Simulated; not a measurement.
# Na2NBr6Rh4Si4Nb4, a composed functional: a self-consistent calculation at fixed positions

Program: an electronic-structure code (development build), plane waves with its own PAW datasets. The cell is a stack of two films. It was generated, and needn't be a real material.

## Input

Lengths are in Å, energies in eV and positions fractional. Keys for the starting density, mixing and convergence are left out.

```yaml
crystal:
  lattice:
    - [6.611667, 0.119896, 0.037144]
    - [-0.128056, -7.03203, -0.049982]
    - [0.049911, 0.062883, 8.886263]
  atoms:
    - { symbol: Na, position: [0.502925, 0.977617, 0.142313] }
    - { symbol: Na, position: [0.006707, 0.477437, 0.143444] }
    - { symbol: "N", position: [0.505646, 0.47785, 0.423581] }
    - { symbol: Br, position: [0.7556, 0.231771, 0.422642] }
    - { symbol: Br, position: [0.00819, 0.973439, 0.130983] }
    - { symbol: Br, position: [0.261992, 0.720312, 0.423304] }
    - { symbol: Br, position: [0.506099, 0.480623, 0.150354] }
    - { symbol: Br, position: [0.74893, 0.721778, 0.426093] }
    - { symbol: Br, position: [0.268012, 0.233489, 0.429502] }
    - { symbol: Rh, position: [0.786216, 0.041895, 0.669205] }
    - { symbol: Rh, position: [0.996785, 0.538297, 0.877694] }
    - { symbol: Rh, position: [0.289791, 0.413332, 0.669704] }
    - { symbol: Rh, position: [0.496229, 0.918823, 0.87357] }
    - { symbol: Si, position: [0.403622, 0.104126, 0.671131] }
    - { symbol: Si, position: [0.368338, 0.605385, 0.874691] }
    - { symbol: Si, position: [0.912413, 0.346662, 0.671516] }
    - { symbol: Si, position: [0.871723, 0.845775, 0.870726] }
    - { symbol: Nb, position: [0.672659, 0.649451, 0.667607] }
    - { symbol: Nb, position: [0.115964, 0.147719, 0.872063] }
    - { symbol: Nb, position: [0.173341, 0.804666, 0.668875] }
    - { symbol: Nb, position: [0.624609, 0.303919, 0.877641] }
kpoints:
  mp_grid: { grid: [3, 3, 2], shift: [0.5, 0.0, 0.5] }
magnetization:
  spin_polarized: false
scf:
  occupations: { method: fermi_dirac }
  lower_state_search: "off"
hamiltonian:
  pseudopotentials: { kind: paw }
  xc:
    exchange: { pbe: { weight: 1.0, kappa: 1.037, mu: 0.1709 } }
    correlation: lyp
basis:
  ecutwfc: 420
```

## Result

- Free energy: -65957.3956 eV per cell, -3140.8284 eV per atom (its zero depends on the PAW datasets)
- Energy extrapolated to zero smearing: -65957.1340 eV per cell
- Valence electrons: 201
- k-points at the start of the run: 9
- Spin: not polarised

Electrons near each atom are the smooth valence density's integral over a sphere (radii in Å: Na 1.40, N 1.02, Br 1.40, Rh 1.40, Si 1.40, Nb 1.40). The spheres may overlap, only waves up to 11 Å⁻¹ are summed, and the values aren't ionic charges.

| Atom | Electrons |
|---|---|
| Na 1 | 8.36 |
| Na 2 | 8.37 |
| N 3 | 4.45 |
| Br 4 | 6.12 |
| Br 5 | 6.11 |
| Br 6 | 6.26 |
| Br 7 | 6.08 |
| Br 8 | 6.32 |
| Br 9 | 6.18 |
| Rh 10 | 16.55 |
| Rh 11 | 16.59 |
| Rh 12 | 16.61 |
| Rh 13 | 16.58 |
| Si 14 | 3.88 |
| Si 15 | 3.78 |
| Si 16 | 3.89 |
| Si 17 | 3.81 |
| Nb 18 | 11.51 |
| Nb 19 | 11.31 |
| Nb 20 | 11.48 |
| Nb 21 | 11.24 |

Long-wave Fourier components of the smooth valence density, as its integral over the cell times exp(-iG·r), in electrons:

| h k l | d, Å | Re | Im |
|---|---|---|---|
| 0 0 1 | 8.885 | 5.84 | 62.8 |
| 0 1 0 | 7.028 | -5.13 | -1.21 |
| 1 0 0 | 6.608 | -5.31 | 0.19 |
| 0 1 -1 | 5.550 | 5.51 | -6.56 |
| 0 1 1 | 5.475 | 5.19 | 0.31 |
| 1 0 1 | 5.330 | 5.63 | 2.77 |
| 1 0 -1 | 5.275 | 5.46 | -2.81 |
| 1 -1 0 | 4.904 | -9.71 | 12.0 |
| 1 1 0 | 4.729 | -11.7 | 8.83 |
| 0 0 2 | 4.443 | -18.7 | 2.43 |
| 1 -1 1 | 4.326 | -34.8 | -8.01 |
| 1 -1 -1 | 4.261 | -14.4 | -6.01 |
| 1 1 -1 | 4.178 | -11.6 | -9.03 |
| 1 1 1 | 4.172 | -29.7 | -16.6 |

This state isn't known to be the ground state.
